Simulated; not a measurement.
# TeLa2O2Co, a composed functional: a self-consistent calculation at fixed positions

Program: an electronic-structure code (development build), plane waves with its own PAW datasets. The cell is a crystal's, with a point defect. It was generated, and needn't be a real material.

## Input

Lengths are in Å, energies in eV and positions fractional. Keys for the starting density, mixing and convergence are left out.

```yaml
crystal:
  lattice:
    - [0.020999, 4.381482, 0.018386]
    - [4.324593, 0.020999, 0.004807]
    - [2.165177, 2.172098, -6.906438]
  atoms:
    - { symbol: Te, position: [0.99442, 0.011782, 0.000274] }
    - { symbol: La, position: [0.325842, 0.343528, 0.315144] }
    - { symbol: La, position: [0.671417, 0.670202, 0.681837] }
    - { symbol: O, position: [0.254858, 0.736301, 0.497363] }
    - { symbol: O, position: [0.738587, 0.268686, 0.495882] }
    - { symbol: Co, position: [0.504729, 0.077456, 0.987883], spin: 3.0 }
kpoints:
  mp_grid: { grid: [4, 4, 3], shift: [0, 0, 0] }
magnetization:
  spin_polarized: true
scf:
  occupations: { method: fermi_dirac, width: 0.0164 }
hamiltonian:
  pseudopotentials: { kind: paw }
  xc:
    exchange: pbe
    correlation: pbe
    exx: [{ coeff: 0.332, omega: 1.162 }, { coeff: 0.04 }]
basis:
  ecutwfc: 420
```

## Result

- Free energy: -25759.5710 eV per cell, -4293.2618 eV per atom (its zero depends on the PAW datasets)
- Energy extrapolated to zero smearing: -25759.5710 eV per cell
- Valence electrons: 67
- k-points at the start of the run: 26
- Spin: collinear, with every site's spin moment under 0.01 μB

Electrons near each atom are the smooth valence density's integral over a sphere (radii in Å: Te 1.40, La 1.40, O 0.95, Co 1.39). The spheres may overlap, only waves up to 11 Å⁻¹ are summed, and the values aren't ionic charges.

| Atom | Electrons |
|---|---|
| Te 1 | 14.47 |
| La 2 | 8.10 |
| La 3 | 8.11 |
| O 4 | 5.64 |
| O 5 | 5.63 |
| Co 6 | 17.30 |

Long-wave Fourier components of the smooth valence density, as its integral over the cell times exp(-iG·r), in electrons:

| h k l | d, Å | Re | Im |
|---|---|---|---|
| 0 0 1 | 6.918 | 11.5 | 0.89 |
| 1 0 0 | 4.187 | -9.08 | 0.80 |
| 1 0 1 | 4.167 | -9.77 | -0.40 |
| 0 1 0 | 4.130 | 17.2 | -7.43 |
| 0 1 1 | 4.125 | 19.1 | -6.50 |
| 0 0 2 | 3.459 | 27.3 | 2.33 |
| 1 0 -1 | 3.190 | 6.08 | 1.75 |
| 1 0 2 | 3.163 | 4.72 | -1.08 |
| 0 1 -1 | 3.158 | 30.4 | -8.19 |
| 0 1 2 | 3.151 | 29.6 | -5.28 |
| 1 1 1 | 3.093 | -3.07 | 4.70 |
| 1 -1 0 | 3.063 | -2.98 | -4.57 |
| 1 1 0 | 2.831 | 3.24 | 5.95 |
| 1 1 2 | 2.816 | 4.07 | 4.50 |

A later search on this cell and these settings reached a state 42 meV per atom lower, so the state above isn't the ground state.
